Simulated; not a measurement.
# Ba2FeMoO6, r2SCAN: a self-consistent calculation at fixed positions

Program: an electronic-structure code (development build), plane waves with its own PAW datasets. The cell is strained, with displaced atoms. It was generated, and needn't be a real material.

## Input

Lengths are in Å, energies in eV and positions fractional. Keys for the starting density, mixing and convergence are left out.

```yaml
crystal:
  lattice:
    - [0.006608, 4.02393, 4.065293]
    - [3.985097, 0.028216, 4.043685]
    - [4.114124, 4.131349, -0.100811]
  atoms:
    - { symbol: Ba, position: [0.270782, 0.232274, 0.248282] }
    - { symbol: Ba, position: [0.748582, 0.767129, 0.729607] }
    - { symbol: Fe, position: [0.509109, 0.498346, 0.502606] }
    - { symbol: Mo, position: [0.013417, 0.006742, 0.987052] }
    - { symbol: O, position: [0.720131, 0.25156, 0.260027] }
    - { symbol: O, position: [0.259017, 0.723873, 0.26436] }
    - { symbol: O, position: [0.249924, 0.747399, 0.74489] }
    - { symbol: O, position: [0.795587, 0.234574, 0.73176] }
    - { symbol: O, position: [0.233059, 0.238152, 0.783119] }
    - { symbol: O, position: [0.754121, 0.740364, 0.247996] }
kpoints:
  mp_grid: { grid: [4, 4, 4], shift: [0.0, 0.0, 0.5] }
magnetization:
  spin_polarized: false
scf:
  occupations: { method: fermi_dirac, width: 0.0237 }
  lower_state_search: "off"
hamiltonian:
  pseudopotentials: { kind: paw }
  xc: r2scan
basis:
  ecutwfc: 500
```

## Result

- Free energy: -24801.6513 eV per cell, -2480.1651 eV per atom (its zero depends on the PAW datasets)
- Energy extrapolated to zero smearing: -24801.6513 eV per cell
- Valence electrons: 86
- k-points at the start of the run: 32
- Spin: not polarised

Electrons near each atom are the smooth valence density's integral over a sphere (radii in Å: Ba 1.40, Fe 1.40, Mo 1.40, O 0.95). The spheres may overlap, only waves up to 11 Å⁻¹ are summed, and the values aren't ionic charges.

| Atom | Electrons |
|---|---|
| Ba 1 | 7.40 |
| Ba 2 | 7.39 |
| Fe 3 | 15.95 |
| Mo 4 | 13.04 |
| O 5 | 5.68 |
| O 6 | 5.66 |
| O 7 | 5.70 |
| O 8 | 5.72 |
| O 9 | 5.75 |
| O 10 | 5.66 |

Long-wave Fourier components of the smooth valence density, as its integral over the cell times exp(-iG·r), in electrons:

| h k l | d, Å | Re | Im |
|---|---|---|---|
| 0 0 1 | 4.831 | -4.36 | 0.76 |
| 1 1 1 | 4.676 | -2.49 | 0.44 |
| 1 0 0 | 4.664 | -3.14 | -0.28 |
| 0 1 0 | 4.631 | -2.33 | -0.52 |
| 1 1 0 | 4.103 | 22.1 | -1.74 |
| 1 0 1 | 4.061 | 22.4 | 0.81 |
| 0 1 1 | 4.043 | 22.0 | 0.83 |
| 1 0 -1 | 2.923 | 15.9 | -6.28 |
| 1 1 2 | 2.914 | 15.8 | -1.29 |
| 0 1 -1 | 2.914 | 16.1 | -3.39 |
| 2 1 1 | 2.860 | 15.5 | 0.22 |
| 1 2 1 | 2.838 | 15.3 | -1.70 |
| 1 -1 0 | 2.819 | 15.6 | 0.16 |
| 1 1 -1 | 2.510 | -8.12 | -1.41 |

This state isn't known to be the ground state.
